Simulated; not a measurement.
# CdCN2, a composed functional: a self-consistent calculation at fixed positions

Program: an electronic-structure code (development build), plane waves with its own PAW datasets. The cell matches entry 7222161 of the Crystallography Open Database, at 1.032 times its volume per atom.

## Input

Lengths are in Å, energies in eV and positions fractional. Keys for the starting density, mixing and convergence are left out.

```yaml
crystal:
  lattice:
    - [3.568677, 0.0, 0.0]
    - [-1.784339, 3.09057, 0.0]
    - [0.0, -2.060377, 4.902607]
  atoms:
    - { symbol: Cd, position: [0.0, 0.0, 0.0] }
    - { symbol: C, position: [0.5, 0.0, 0.5] }
    - { symbol: "N", position: [0.4175, 0.835, 0.2525] }
    - { symbol: "N", position: [0.5825, 0.165, 0.7475] }
kpoints:
  mp_grid: { grid: [6, 6, 4], shift: [0.0, 0.5, 0.5] }
magnetization:
  spin_polarized: false
scf:
  occupations: { method: fermi_dirac, width: 0.0416 }
  lower_state_search: "off"
hamiltonian:
  pseudopotentials: { kind: paw }
  xc: { exchange: { b88: 0.29, rpbe: 0.71 }, correlation: pbesol }
basis:
  ecutwfc: 420
```

## Result

- Free energy: -9300.2459 eV per cell, -2325.0615 eV per atom (its zero depends on the PAW datasets)
- Energy extrapolated to zero smearing: -9300.2459 eV per cell
- Valence electrons: 34
- k-points at the start of the run: 42
- Spin: not polarised

Electrons near each atom are the smooth valence density's integral over a sphere (radii in Å: Cd 1.40, C 1.06, N 1.02). The spheres may overlap, only waves up to 11 Å⁻¹ are summed, and the values aren't ionic charges.

| Atom | Electrons |
|---|---|
| Cd 1 | 18.61 |
| C 2 | 5.35 |
| N 3 | 5.36 |
| N 4 | 5.36 |

Long-wave Fourier components of the smooth valence density, as its integral over the cell times exp(-iG·r), in electrons:

| h k l | d, Å | Re | Im |
|---|---|---|---|
| 0 0 1 | 4.903 | 13.7 | 0.00 |
| 0 1 -1 | 3.025 | 5.29 | 0.00 |
| 1 0 0 | 3.025 | 5.29 | 0.00 |
| 1 -1 0 | 3.025 | 5.29 | 0.00 |
| 0 1 0 | 2.849 | 18.4 | 0.00 |
| 1 0 -1 | 2.849 | 18.4 | 0.00 |
| 1 -1 1 | 2.849 | 18.4 | 0.00 |
| 0 0 2 | 2.451 | 7.45 | 0.00 |
| 1 0 1 | 2.366 | 10.1 | 0.00 |
| 0 1 -2 | 2.366 | 10.1 | 0.00 |
| 1 -1 -1 | 2.366 | 10.1 | 0.00 |
| 0 1 1 | 2.131 | 12.7 | 0.00 |
| 1 0 -2 | 2.131 | 12.7 | 0.00 |
| 1 -1 2 | 2.131 | 12.7 | 0.00 |

This state isn't known to be the ground state.
